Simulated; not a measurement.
# S8Cr5Li, r2SCAN +U: a self-consistent calculation at fixed positions

Program: an electronic-structure code (development build), plane waves with its own PAW datasets. The cell is a known structure type with other elements put in, then strained and with its atoms displaced. It was generated, and needn't be a real material.

## Input

Lengths are in Å, energies in eV and positions fractional. Keys for the starting density, mixing and convergence are left out.

```yaml
crystal:
  lattice:
    - [0.072863, 3.303465, 0.077379]
    - [8.486353, -1.463317, -0.059627]
    - [2.116807, -0.14238, -7.519073]
  atoms:
    - { symbol: S, position: [0.245735, 0.477597, 0.847838] }
    - { symbol: S, position: [0.761564, 0.515637, 0.159697] }
    - { symbol: Cr, position: [0.995082, 0.996572, 0.998401] }
    - { symbol: Cr, position: [0.298827, 0.585053, 0.330436] }
    - { symbol: Cr, position: [0.714569, 0.413661, 0.66599] }
    - { symbol: S, position: [0.578165, 0.147997, 0.845779] }
    - { symbol: S, position: [0.430275, 0.849421, 0.156313] }
    - { symbol: Cr, position: [0.344504, 0.678496, 0.979779] }
    - { symbol: Cr, position: [0.668698, 0.311044, 0.022516] }
    - { symbol: Li, position: [0.493738, 0.002695, 0.501672] }
    - { symbol: S, position: [0.18243, 0.335604, 0.513136] }
    - { symbol: S, position: [0.805511, 0.648318, 0.496395] }
    - { symbol: S, position: [0.094261, 0.177706, 0.164104] }
    - { symbol: S, position: [0.910521, 0.82351, 0.834219] }
kpoints:
  mp_grid: { grid: [6, 3, 3], shift: [0.0, 0.0, 0.5] }
magnetization:
  spin_polarized: false
scf:
  occupations: { method: gaussian, width: 0.1215 }
  lower_state_search: "off"
hamiltonian:
  pseudopotentials: { kind: paw }
  xc: r2scan
  hubbard:
    projectors: all-electron-ortho-atomic
    sites: [{ species: Cr, l: d, u_eff: 4.5 }]
basis:
  ecutwfc: 500
```

## Result

- Free energy: -24346.9102 eV per cell, -1739.0650 eV per atom (its zero depends on the PAW datasets)
- Energy extrapolated to zero smearing: -24346.8947 eV per cell
- Valence electrons: 121
- k-points at the start of the run: 28
- Spin: not polarised

Electrons near each atom are the smooth valence density's integral over a sphere (radii in Å: S 1.32, Cr 1.40, Li 1.40). The spheres may overlap, only waves up to 11 Å⁻¹ are summed, and the values aren't ionic charges.

| Atom | Electrons |
|---|---|
| S 1 | 5.80 |
| S 2 | 5.81 |
| Cr 3 | 14.28 |
| Cr 4 | 14.17 |
| Cr 5 | 14.26 |
| S 6 | 5.82 |
| S 7 | 5.79 |
| Cr 8 | 14.26 |
| Cr 9 | 14.39 |
| Li 10 | 2.18 |
| S 11 | 5.62 |
| S 12 | 5.73 |
| S 13 | 5.78 |
| S 14 | 5.73 |

Eigenvalues of the Hubbard occupation matrices (for one spin):

- Cr 3 3d: 0.14 0.26 0.48 0.63 0.96
- Cr 4 3d: 0.12 0.31 0.41 0.76 0.93
- Cr 5 3d: 0.14 0.30 0.47 0.65 0.95
- Cr 8 3d: 0.16 0.28 0.39 0.79 0.93
- Cr 9 3d: 0.17 0.28 0.42 0.74 0.94

Long-wave Fourier components of the smooth valence density, as its integral over the cell times exp(-iG·r), in electrons:

| h k l | d, Å | Re | Im |
|---|---|---|---|
| 0 1 0 | 8.189 | -22.9 | -0.69 |
| 0 0 1 | 7.507 | 29.9 | -0.02 |
| 0 1 1 | 6.494 | 24.9 | 0.62 |
| 0 1 -1 | 4.903 | 7.19 | -0.12 |
| 0 2 1 | 4.099 | -23.2 | -0.18 |
| 0 2 0 | 4.094 | 6.05 | -0.48 |
| 0 1 2 | 3.835 | -5.57 | -0.03 |
| 0 0 2 | 3.754 | 20.5 | -0.68 |
| 1 0 0 | 3.269 | -5.20 | 1.03 |
| 0 2 2 | 3.247 | 11.1 | 0.34 |
| 0 2 -1 | 3.240 | 6.79 | -0.32 |
| 1 -1 0 | 3.199 | -4.76 | 1.14 |
| 0 1 -2 | 3.104 | 21.8 | -0.80 |
| 1 -1 -1 | 3.056 | -13.6 | 1.45 |

This state isn't known to be the ground state.
